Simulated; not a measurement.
# La3Sb3Ga, r2SCAN: a self-consistent calculation at fixed positions

Program: an electronic-structure code (development build), plane waves with its own PAW datasets. The cell is a known structure type with other elements put in, then strained and with its atoms displaced. It was generated, and needn't be a real material.

## Input

Lengths are in Å, energies in eV and positions fractional. Keys for the starting density, mixing and convergence are left out.

```yaml
crystal:
  lattice:
    - [5.998986, 0.249914, -0.01979]
    - [0.249914, 6.068417, 0.068071]
    - [-0.01979, 0.068071, 5.654737]
  atoms:
    - { symbol: La, position: [0.507062, 0.494672, 0.016638] }
    - { symbol: La, position: [0.001714, 0.49896, 0.5117] }
    - { symbol: La, position: [0.490715, 0.006899, 0.484736] }
    - { symbol: Sb, position: [0.510432, 0.001874, 0.99814] }
    - { symbol: Sb, position: [0.994685, 0.491501, 0.001068] }
    - { symbol: Sb, position: [0.999513, 0.005543, 0.508309] }
    - { symbol: Ga, position: [0.502292, 0.499257, 0.505727] }
kpoints:
  mp_grid: { grid: [3, 3, 3], shift: [0.5, 0.0, 0.5] }
magnetization:
  spin_polarized: false
scf:
  occupations: { method: fermi_dirac, width: 0.016 }
  lower_state_search: "off"
hamiltonian:
  pseudopotentials: { kind: paw }
  xc: r2scan
basis:
  ecutwfc: 500
```

## Result

- Free energy: -42082.0638 eV per cell, -6011.7234 eV per atom (its zero depends on the PAW datasets)
- Energy extrapolated to zero smearing: -42082.0608 eV per cell
- Valence electrons: 91
- k-points at the start of the run: 14
- Spin: not polarised

Electrons near each atom are the smooth valence density's integral over a sphere (radii in Å: La 1.40, Sb 1.40, Ga 1.40). The spheres may overlap, only waves up to 11 Å⁻¹ are summed, and the values aren't ionic charges.

| Atom | Electrons |
|---|---|
| La 1 | 8.39 |
| La 2 | 8.43 |
| La 3 | 8.44 |
| Sb 4 | 13.35 |
| Sb 5 | 13.37 |
| Sb 6 | 13.23 |
| Ga 7 | 12.21 |

Long-wave Fourier components of the smooth valence density, as its integral over the cell times exp(-iG·r), in electrons:

| h k l | d, Å | Re | Im |
|---|---|---|---|
| 0 1 0 | 6.051 | -7.04 | -2.04 |
| 1 0 0 | 5.984 | -6.98 | 1.30 |
| 0 0 1 | 5.654 | -6.78 | 0.13 |
| 1 1 0 | 4.443 | -7.32 | -0.74 |
| 0 1 1 | 4.181 | -6.77 | -0.19 |
| 1 0 -1 | 4.126 | -6.62 | -0.09 |
| 1 0 1 | 4.093 | -6.57 | 3.28 |
| 1 -1 0 | 4.089 | -6.68 | 0.03 |
| 0 1 -1 | 4.083 | -6.53 | -0.17 |
| 1 1 1 | 3.513 | -24.7 | 0.73 |
| 1 1 -1 | 3.474 | -24.7 | -0.09 |
| 1 -1 -1 | 3.348 | -24.4 | 0.14 |
| 1 -1 1 | 3.280 | -24.5 | 0.94 |
| 0 2 0 | 3.026 | 48.1 | 0.20 |

This state isn't known to be the ground state.
